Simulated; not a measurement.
# Si6La3Cu4, r2SCAN: a self-consistent calculation at fixed positions

Program: an electronic-structure code (development build), plane waves with its own PAW datasets. The cell is a known structure type with other elements put in, at an estimated volume. It was generated, and needn't be a real material.

## Input

Lengths are in Å, energies in eV and positions fractional. Keys for the starting density, mixing and convergence are left out.

```yaml
crystal:
  lattice:
    - [0.0, 4.016165, 0.0]
    - [4.016165, 0.0, 0.0]
    - [2.008083, 2.008083, -15.161616]
  atoms:
    - { symbol: Si, position: [0.854, 0.854, 0.292] }
    - { symbol: Si, position: [0.146, 0.146, 0.708] }
    - { symbol: La, position: [0.0, 0.0, 0.0] }
    - { symbol: Si, position: [0.75, 0.25, 0.5] }
    - { symbol: Si, position: [0.25, 0.75, 0.5] }
    - { symbol: Si, position: [0.4594, 0.4594, 0.0812] }
    - { symbol: Si, position: [0.5406, 0.5406, 0.9188] }
    - { symbol: Cu, position: [0.5902, 0.0902, 0.8196] }
    - { symbol: Cu, position: [0.0902, 0.5902, 0.8196] }
    - { symbol: Cu, position: [0.4098, 0.9098, 0.1804] }
    - { symbol: Cu, position: [0.9098, 0.4098, 0.1804] }
    - { symbol: La, position: [0.3256, 0.3256, 0.3488] }
    - { symbol: La, position: [0.6744, 0.6744, 0.6512] }
kpoints:
  mp_grid: { grid: [5, 5, 2], shift: [0.5, 0.5, 0.0] }
magnetization:
  spin_polarized: false
scf:
  occupations: { method: fermi_dirac }
  lower_state_search: "off"
hamiltonian:
  pseudopotentials: { kind: paw }
  xc: r2scan
basis:
  ecutwfc: 500
```

## Result

- Free energy: -49157.0656 eV per cell, -3781.3127 eV per atom (its zero depends on the PAW datasets)
- Energy extrapolated to zero smearing: -49156.9539 eV per cell
- Valence electrons: 133
- k-points at the start of the run: 18
- Spin: not polarised

Electrons near each atom are the smooth valence density's integral over a sphere (radii in Å: Si 1.40, La 1.40, Cu 1.40). The spheres may overlap, only waves up to 11 Å⁻¹ are summed, and the values aren't ionic charges.

| Atom | Electrons |
|---|---|
| Si 1 | 3.34 |
| Si 2 | 3.34 |
| La 3 | 8.22 |
| Si 4 | 3.09 |
| Si 5 | 3.09 |
| Si 6 | 3.50 |
| Si 7 | 3.50 |
| Cu 8 | 18.50 |
| Cu 9 | 18.50 |
| Cu 10 | 18.50 |
| Cu 11 | 18.50 |
| La 12 | 8.37 |
| La 13 | 8.37 |

Long-wave Fourier components of the smooth valence density, as its integral over the cell times exp(-iG·r), in electrons:

| h k l | d, Å | Re | Im |
|---|---|---|---|
| 0 0 1 | 15.162 | 27.1 | 0.00 |
| 0 0 2 | 7.581 | -38.9 | 0.00 |
| 0 0 3 | 5.054 | -45.8 | 0.00 |
| 0 1 0 | 3.981 | -0.91 | 0.00 |
| 0 1 1 | 3.981 | -0.90 | 0.00 |
| 1 0 0 | 3.981 | -0.91 | 0.00 |
| 1 0 1 | 3.981 | -0.90 | 0.00 |
| 0 0 4 | 3.790 | -11.0 | 0.00 |
| 0 1 2 | 3.732 | 10.5 | 0.00 |
| 1 0 2 | 3.732 | 10.5 | 0.00 |
| 0 1 -1 | 3.732 | 10.5 | 0.00 |
| 1 0 -1 | 3.732 | 10.5 | 0.00 |
| 0 1 3 | 3.349 | -3.07 | 0.00 |
| 1 0 3 | 3.349 | -3.07 | 0.00 |

This state isn't known to be the ground state.
